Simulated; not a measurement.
# KO8AuSe2, r2SCAN: a self-consistent calculation at fixed positions

Program: an electronic-structure code (development build), plane waves with its own PAW datasets. The cell is a known structure type with other elements put in, at an estimated volume. It was generated, and needn't be a real material.

## Input

Lengths are in Å, energies in eV and positions fractional. Keys for the starting density, mixing and convergence are left out.

```yaml
crystal:
  lattice:
    - [0.0, 5.151507, 0.0]
    - [5.315907, -2.575753, 0.0]
    - [3.245596, 0.0, -6.523905]
  atoms:
    - { symbol: K, position: [0.5, 0.0, 0.5] }
    - { symbol: O, position: [0.6757, 0.3514, 0.074] }
    - { symbol: O, position: [0.3243, 0.6486, 0.926] }
    - { symbol: Au, position: [0.0, 0.0, 0.0] }
    - { symbol: O, position: [0.3695, 0.2332, 0.7903] }
    - { symbol: O, position: [0.1363, 0.7668, 0.2097] }
    - { symbol: O, position: [0.6305, 0.7668, 0.2097] }
    - { symbol: O, position: [0.8637, 0.2332, 0.7903] }
    - { symbol: Se, position: [0.6995, 0.399, 0.8421] }
    - { symbol: Se, position: [0.3005, 0.601, 0.1579] }
    - { symbol: O, position: [0.8538, 0.7076, 0.67] }
    - { symbol: O, position: [0.1462, 0.2924, 0.33] }
kpoints:
  mp_grid: { grid: [4, 4, 3], shift: [0.0, 0.5, 0.0] }
magnetization:
  spin_polarized: false
scf:
  occupations: { method: fermi_dirac }
  lower_state_search: "off"
hamiltonian:
  pseudopotentials: { kind: paw }
  xc: r2scan
basis:
  ecutwfc: 500
```

## Result

- Free energy: -30199.2650 eV per cell, -2516.6054 eV per atom (its zero depends on the PAW datasets)
- Energy extrapolated to zero smearing: -30199.2650 eV per cell
- Valence electrons: 108
- k-points at the start of the run: 16
- Spin: not polarised

Electrons near each atom are the smooth valence density's integral over a sphere (radii in Å: K 1.40, O 0.95, Au 1.40, Se 1.40). The spheres may overlap, only waves up to 11 Å⁻¹ are summed, and the values aren't ionic charges.

| Atom | Electrons |
|---|---|
| K 1 | 7.78 |
| O 2 | 5.84 |
| O 3 | 5.84 |
| Au 4 | 18.26 |
| O 5 | 5.83 |
| O 6 | 5.83 |
| O 7 | 5.83 |
| O 8 | 5.83 |
| Se 9 | 18.58 |
| Se 10 | 18.58 |
| O 11 | 5.88 |
| O 12 | 5.88 |

Long-wave Fourier components of the smooth valence density, as the integral over the cell of the density times exp(-iG·r), in electrons:

| h k l | d, Å | Re | Im |
|---|---|---|---|
| 0 0 1 | 6.524 | 34.9 | 0.00 |
| 0 1 1 | 5.067 | 13.8 | 0.00 |
| 0 1 0 | 4.760 | -5.96 | 0.00 |
| 1 -1 0 | 4.531 | 1.69 | 0.00 |
| 1 0 0 | 4.531 | 1.69 | 0.00 |
| 1 0 1 | 4.157 | -13.9 | 0.00 |
| 1 -1 -1 | 4.157 | -13.9 | 0.00 |
| 0 1 2 | 3.519 | 45.5 | 0.00 |
| 1 -1 1 | 3.399 | 28.6 | 0.00 |
| 1 0 -1 | 3.399 | 28.6 | 0.00 |
| 0 0 2 | 3.262 | -6.84 | 0.00 |
| 0 1 -1 | 3.222 | -23.4 | 0.00 |
| 1 0 2 | 2.962 | -1.91 | 0.00 |
| 1 -1 -2 | 2.962 | -1.91 | 0.00 |

This state isn't known to be the ground state.
